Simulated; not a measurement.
# F3La4S4, a composed functional: a self-consistent calculation at fixed positions

Program: an electronic-structure code (development build), plane waves with its own PAW datasets. The cell is a crystal's, with a point defect. It was generated, and needn't be a real material.

## Input

Lengths are in Å, energies in eV and positions fractional. Keys for the starting density, mixing and convergence are left out.

```yaml
crystal:
  lattice:
    - [3.739185, 0.001153, -6.719118]
    - [-0.029161, 4.057835, -0.017571]
    - [3.971548, -0.059475, 6.853801]
  atoms:
    - { symbol: F, position: [0.851103, 0.18308, 0.873094] }
    - { symbol: F, position: [0.111464, 0.732403, 0.131159] }
    - { symbol: F, position: [0.573387, 0.727336, 0.590316] }
    - { symbol: La, position: [0.990948, 0.265116, 0.242904] }
    - { symbol: La, position: [0.512689, 0.260923, 0.775706] }
    - { symbol: La, position: [0.472899, 0.720956, 0.279588] }
    - { symbol: La, position: [0.999343, 0.681616, 0.749843] }
    - { symbol: S, position: [0.28107, 0.187894, 0.9782] }
    - { symbol: S, position: [0.761372, 0.240877, 0.43592] }
    - { symbol: S, position: [0.194461, 0.702147, 0.551344] }
    - { symbol: S, position: [0.736979, 0.749935, 0.095213] }
kpoints:
  mp_grid: { grid: [3, 5, 3], shift: [0.5, 0.5, 0.5] }
magnetization:
  spin_polarized: false
scf:
  occupations: { method: fermi_dirac, width: 0.0169 }
  lower_state_search: "off"
hamiltonian:
  pseudopotentials: { kind: paw }
  xc: { exchange: r2scan, correlation: pbesol }
total_charge: -2
basis:
  ecutwfc: 500
```

## Result

- Free energy: -31168.0672 eV per cell, -2833.4607 eV per atom (its zero depends on the PAW datasets)
- Energy extrapolated to zero smearing: -31168.0655 eV per cell
- Valence electrons: 91
- k-points at the start of the run: 23
- Spin: not polarised

Electrons near each atom are the smooth valence density's integral over a sphere (radii in Å: F 0.96, La 1.40, S 1.32). The spheres may overlap, only waves up to 11 Å⁻¹ are summed, and the values aren't ionic charges.

| Atom | Electrons |
|---|---|
| F 1 | 6.81 |
| F 2 | 6.81 |
| F 3 | 6.83 |
| La 4 | 8.43 |
| La 5 | 8.32 |
| La 6 | 8.44 |
| La 7 | 8.34 |
| S 8 | 5.62 |
| S 9 | 5.64 |
| S 10 | 5.64 |
| S 11 | 5.69 |

Long-wave Fourier components of the smooth valence density, as its integral over the cell times exp(-iG·r), in electrons:

| h k l | d, Å | Re | Im |
|---|---|---|---|
| 0 0 1 | 6.803 | 3.40 | 0.74 |
| 1 0 -1 | 6.783 | 11.5 | 1.55 |
| 1 0 0 | 6.604 | 3.86 | 4.07 |
| 0 1 0 | 4.057 | -3.08 | 5.92 |
| 1 0 -2 | 3.960 | 3.21 | 0.27 |
| 1 0 1 | 3.853 | 4.55 | -5.16 |
| 2 0 -1 | 3.843 | -1.88 | 3.76 |
| 0 1 -1 | 3.511 | -0.99 | -7.27 |
| 1 1 -1 | 3.495 | 8.33 | 6.84 |
| 1 -1 0 | 3.470 | -7.09 | 4.91 |
| 1 -1 -1 | 3.469 | -6.65 | -6.63 |
| 0 1 1 | 3.459 | 9.21 | -6.21 |
| 1 1 0 | 3.444 | 6.60 | -1.04 |
| 0 0 2 | 3.401 | -7.63 | -4.09 |

This state isn't known to be the ground state.
